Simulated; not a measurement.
# La3Tl, PBE with spin-orbit coupling: a self-consistent calculation at fixed positions

Program: an electronic-structure code (development build), plane waves with its own PAW datasets. The cell matches entry 1538087 of the Crystallography Open Database, at 1.020 times its volume per atom.

## Input

Lengths are in Å, energies in eV and positions fractional. Keys for the starting density, mixing and convergence are left out.

```yaml
crystal:
  lattice:
    - [5.16459474, 0.0, 0.0]
    - [0.0, 5.16459474, 0.0]
    - [0.0, 0.0, 5.16459474]
  atoms:
    - { symbol: La, position: [0.0, 0.5, 0.5] }
    - { symbol: La, position: [0.5, 0.0, 0.5] }
    - { symbol: La, position: [0.5, 0.5, 0.0] }
    - { symbol: Tl, position: [0.0, 0.0, 0.0] }
kpoints:
  mp_grid: { grid: [4, 4, 4], shift: [0.5, 0.5, 0.5] }
magnetization:
  noncollinear: true
  spin_orbit: true
scf:
  occupations: { method: gaussian, width: 0.1086 }
hamiltonian:
  pseudopotentials: { kind: paw_fr }
  xc: pbe
basis:
  ecutwfc: 420
```

## Result

- Free energy: -30247.2541 eV per cell, -7561.8135 eV per atom (its zero depends on the PAW datasets)
- Energy extrapolated to zero smearing: -30247.2321 eV per cell
- Valence electrons: 46
- k-points at the start of the run: 4
- Spin: spinor wavefunctions, with every site's spin moment under 0.01 μB

Electrons near each atom are the smooth valence density's integral over a sphere (radii in Å: La 1.40, Tl 1.40). The spheres may overlap, only waves up to 11 Å⁻¹ are summed, and the values aren't ionic charges.

| Atom | Electrons |
|---|---|
| La 1 | 8.25 |
| La 2 | 8.25 |
| La 3 | 8.25 |
| Tl 4 | 11.35 |

Long-wave Fourier components of the smooth valence density, as its integral over the cell times exp(-iG·r), in electrons:

| h k l | d, Å | Re | Im |
|---|---|---|---|
| 0 0 1 | 5.165 | 2.85 | 0.00 |
| 0 1 0 | 5.165 | 2.85 | 0.00 |
| 1 0 0 | 5.165 | 2.85 | 0.00 |
| 0 1 1 | 3.652 | 3.14 | 0.00 |
| 0 1 -1 | 3.652 | 3.14 | 0.00 |
| 1 0 1 | 3.652 | 3.14 | 0.00 |
| 1 0 -1 | 3.652 | 3.14 | 0.00 |
| 1 1 0 | 3.652 | 3.14 | 0.00 |
| 1 -1 0 | 3.652 | 3.14 | 0.00 |
| 1 1 1 | 2.982 | 18.6 | 0.00 |
| 1 1 -1 | 2.982 | 18.6 | 0.00 |
| 1 -1 1 | 2.982 | 18.6 | 0.00 |
| 1 -1 -1 | 2.982 | 18.6 | 0.00 |
| 0 0 2 | 2.582 | 14.6 | 0.00 |

This state isn't known to be the ground state.
